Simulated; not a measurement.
# Fe2S2, PBE with spin-orbit coupling: a self-consistent calculation at fixed positions

Program: an electronic-structure code (development build), plane waves with its own PAW datasets. The cell is a known structure type with other elements put in, at an estimated volume. It was generated, and needn't be a real material.

## Input

Lengths are in Å, energies in eV and positions fractional. Keys for the starting density, mixing and convergence are left out.

```yaml
crystal:
  lattice:
    - [0.0, 5.317336, 5.317336]
    - [2.658668, 0.0, 2.658668]
    - [2.658668, 2.658668, 0.0]
  atoms:
    - { symbol: Fe, position: [0.0, 0.0, 0.0], spin: 3.96, spin_axis: [0.0, 0.0, 1.0] }
    - { symbol: S, position: [0.25, 0.5, 0.5] }
    - { symbol: Fe, position: [0.5, 0.0, 0.0], spin: 3.96, spin_axis: [0.98793, 0.0, 0.15493] }
    - { symbol: S, position: [0.75, 0.5, 0.5] }
kpoints:
  mp_grid: { grid: [3, 6, 6], shift: [0.0, 0.0, 0.0] }
magnetization:
  noncollinear: true
  spin_orbit: true
scf:
  occupations: { method: fermi_dirac }
hamiltonian:
  pseudopotentials: { kind: paw_fr }
  xc: pbe
basis:
  ecutwfc: 420
```

## Result

The moments were held by a constraint that the input above leaves out: spin_locking {"lock_directions": true}.

- Free energy: -10765.2748 eV per cell, -2691.3187 eV per atom (its zero depends on the PAW datasets)
- Energy extrapolated to zero smearing: -10765.1786 eV per cell
- Valence electrons: 44
- k-points at the start of the run: 56
- Spin: spinor wavefunctions
- Total spin moment of the cell: about (3.7, 0.0, 4.3) μB

Electrons near each atom are the smooth valence density's integral over a sphere (radii in Å: Fe 1.40, S 1.32). The spheres may overlap, only waves up to 11 Å⁻¹ are summed, and the values aren't ionic charges. The spin moments are the program's own, under a smooth weight round each atom that overlaps its neighbours', so an atom can show some of a neighbour's spin and they needn't add up to the total.

| Atom | Electrons | Spin moment (x, y, z), μB |
|---|---|---|
| Fe 1 | 14.92 | 0.01, 0.00, 3.23 |
| S 2 | 5.28 | 0.10, 0.00, 0.12 |
| Fe 3 | 14.92 | 3.19, 0.00, 0.51 |
| S 4 | 5.28 | 0.10, 0.00, 0.12 |

Long-wave Fourier components of the smooth valence density, as the integral over the cell of the density times exp(-iG·r), in electrons:

| h k l | d, Å | Re | Im |
|---|---|---|---|
| 0 0 1 | 3.070 | 17.4 | 0.00 |
| 0 1 0 | 3.070 | 17.4 | 0.00 |
| 2 0 0 | 3.070 | 17.4 | 0.00 |
| 2 1 1 | 3.070 | 17.4 | 0.00 |
| 0 1 1 | 2.659 | 25.1 | 0.00 |
| 2 0 1 | 2.659 | 25.1 | 0.00 |
| 2 1 0 | 2.659 | 25.1 | 0.00 |
| 0 1 -1 | 1.880 | 17.0 | 0.00 |
| 2 0 -1 | 1.880 | 17.0 | 0.00 |
| 2 1 2 | 1.880 | 17.0 | 0.00 |
| 2 2 1 | 1.880 | 17.0 | 0.00 |
| 2 -1 0 | 1.880 | 17.0 | 0.00 |
| 4 1 1 | 1.880 | 17.0 | 0.00 |
| 2 1 -1 | 1.603 | 13.1 | 0.00 |
